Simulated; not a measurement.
# Fe4P2, r2SCAN: a self-consistent calculation at fixed positions

Program: an electronic-structure code (development build), plane waves with its own PAW datasets. The cell is disordered. It was generated, and needn't be a real material.

## Input

Lengths are in Å, energies in eV and positions fractional. Keys for the starting density, mixing and convergence are left out.

```yaml
crystal:
  lattice:
    - [4.33163, -0.359101, 0.699924]
    - [-0.1107, 4.368203, -0.496243]
    - [1.154306, 0.064958, 4.166771]
  atoms:
    - { symbol: Fe, position: [0.814449, 0.022381, 0.562517] }
    - { symbol: Fe, position: [0.567319, 0.869167, 0.151782] }
    - { symbol: Fe, position: [0.24637, 0.444752, 0.510609] }
    - { symbol: Fe, position: [0.053414, 0.627065, 0.110441] }
    - { symbol: P, position: [0.27931, 0.164639, 0.979283] }
    - { symbol: P, position: [0.671437, 0.517804, 0.695375] }
kpoints:
  mp_grid: { grid: [5, 4, 5], shift: [0.5, 0.5, 0.0] }
magnetization:
  spin_polarized: false
scf:
  occupations: { method: fermi_dirac }
  lower_state_search: "off"
hamiltonian:
  pseudopotentials: { kind: paw }
  xc: r2scan
total_charge: 1
basis:
  ecutwfc: 500
```

## Result

- Free energy: -19472.8797 eV per cell, -3245.4800 eV per atom (its zero depends on the PAW datasets)
- Energy extrapolated to zero smearing: -19472.6942 eV per cell
- Valence electrons: 73
- k-points at the start of the run: 50
- Spin: not polarised

Electrons near each atom are the smooth valence density's integral over a sphere (radii in Å: Fe 1.40, P 1.39). The spheres may overlap, only waves up to 11 Å⁻¹ are summed, and the values aren't ionic charges.

| Atom | Electrons |
|---|---|
| Fe 1 | 15.96 |
| Fe 2 | 15.88 |
| Fe 3 | 15.92 |
| Fe 4 | 15.95 |
| P 5 | 4.92 |
| P 6 | 5.12 |

Long-wave Fourier components of the smooth valence density, as its integral over the cell times exp(-iG·r), in electrons:

| h k l | d, Å | Re | Im |
|---|---|---|---|
| 0 1 0 | 4.357 | -1.05 | 10.8 |
| 1 0 0 | 3.990 | 4.04 | -0.27 |
| 0 0 1 | 3.929 | -5.70 | -10.1 |
| 1 0 1 | 3.636 | -6.24 | 1.08 |
| 1 -1 0 | 3.085 | -4.99 | 25.4 |
| 0 1 -1 | 3.001 | -12.8 | 14.1 |
| 1 -1 1 | 2.995 | -13.3 | -7.31 |
| 0 1 1 | 2.842 | 12.5 | 15.7 |
| 1 1 0 | 2.818 | -13.9 | 23.5 |
| 1 1 1 | 2.625 | -11.7 | -0.38 |
| 1 0 -1 | 2.360 | 0.32 | -2.23 |
| 0 2 0 | 2.179 | 14.9 | 2.71 |
| 2 0 1 | 2.171 | 12.1 | -26.3 |
| 1 0 2 | 2.142 | 12.5 | -8.49 |

This state isn't known to be the ground state.
